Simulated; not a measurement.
# ZrF6Cs, a composed functional: a self-consistent calculation at fixed positions

Program: an electronic-structure code (development build), plane waves with its own PAW datasets. The cell is a crystal's, with a point defect. It was generated, and needn't be a real material.

## Input

Lengths are in Å, energies in eV and positions fractional. Keys for the starting density, mixing and convergence are left out.

```yaml
crystal:
  lattice:
    - [3.317879, 5.544354, 0.02681]
    - [-3.397745, 5.590465, 0.131559]
    - [-0.081871, 0.071464, 4.994192]
  atoms:
    - { symbol: Zr, position: [0.999877, 0.012426, 0.048936] }
    - { symbol: F, position: [0.192907, 0.67933, 0.187441] }
    - { symbol: F, position: [0.168098, 0.14424, 0.199643] }
    - { symbol: F, position: [0.673559, 0.16848, 0.208298] }
    - { symbol: F, position: [0.843456, 0.318848, 0.835193] }
    - { symbol: F, position: [0.284178, 0.85734, 0.782346] }
    - { symbol: F, position: [0.872116, 0.796224, 0.809622] }
    - { symbol: Cs, position: [0.331891, 0.323433, 0.706152] }
kpoints:
  mp_grid: { grid: [3, 3, 4], shift: [0.0, 0.5, 0.5] }
magnetization:
  spin_polarized: false
scf:
  occupations: { method: fermi_dirac }
  lower_state_search: "off"
hamiltonian:
  pseudopotentials: { kind: paw }
  xc: { exchange: { b88: 0.22, rpbe: 0.78 }, correlation: pbe }
basis:
  ecutwfc: 420
```

## Result

- Free energy: -14744.3417 eV per cell, -1843.0427 eV per atom (its zero depends on the PAW datasets)
- Energy extrapolated to zero smearing: -14744.1917 eV per cell
- Valence electrons: 63
- k-points at the start of the run: 18
- Spin: not polarised

Electrons near each atom are the smooth valence density's integral over a sphere (radii in Å: Zr 1.40, F 0.96, Cs 1.40). The spheres may overlap, only waves up to 11 Å⁻¹ are summed, and the values aren't ionic charges.

| Atom | Electrons |
|---|---|
| Zr 1 | 10.46 |
| F 2 | 6.65 |
| F 3 | 6.77 |
| F 4 | 6.68 |
| F 5 | 6.66 |
| F 6 | 6.61 |
| F 7 | 6.54 |
| Cs 8 | 6.70 |

Long-wave Fourier components of the smooth valence density, as its integral over the cell times exp(-iG·r), in electrons:

| h k l | d, Å | Re | Im |
|---|---|---|---|
| 0 1 0 | 5.782 | 14.0 | -5.92 |
| 1 0 0 | 5.715 | 15.3 | -7.76 |
| 1 1 0 | 5.565 | 15.5 | 3.57 |
| 0 0 1 | 4.991 | 19.8 | 2.53 |
| 0 1 1 | 3.859 | 2.30 | -4.98 |
| 1 0 -1 | 3.783 | 15.4 | 2.37 |
| 1 1 1 | 3.769 | 14.6 | -7.64 |
| 1 0 1 | 3.736 | 7.40 | 0.84 |
| 0 1 -1 | 3.702 | 14.6 | 4.84 |
| 1 1 -1 | 3.665 | 6.20 | 3.66 |
| 1 -1 0 | 3.356 | -1.51 | -4.21 |
| 1 2 0 | 3.266 | -1.01 | -2.53 |
| 2 1 0 | 3.229 | -1.27 | -3.97 |
| 0 2 0 | 2.891 | -12.8 | -0.44 |

This state isn't known to be the ground state.
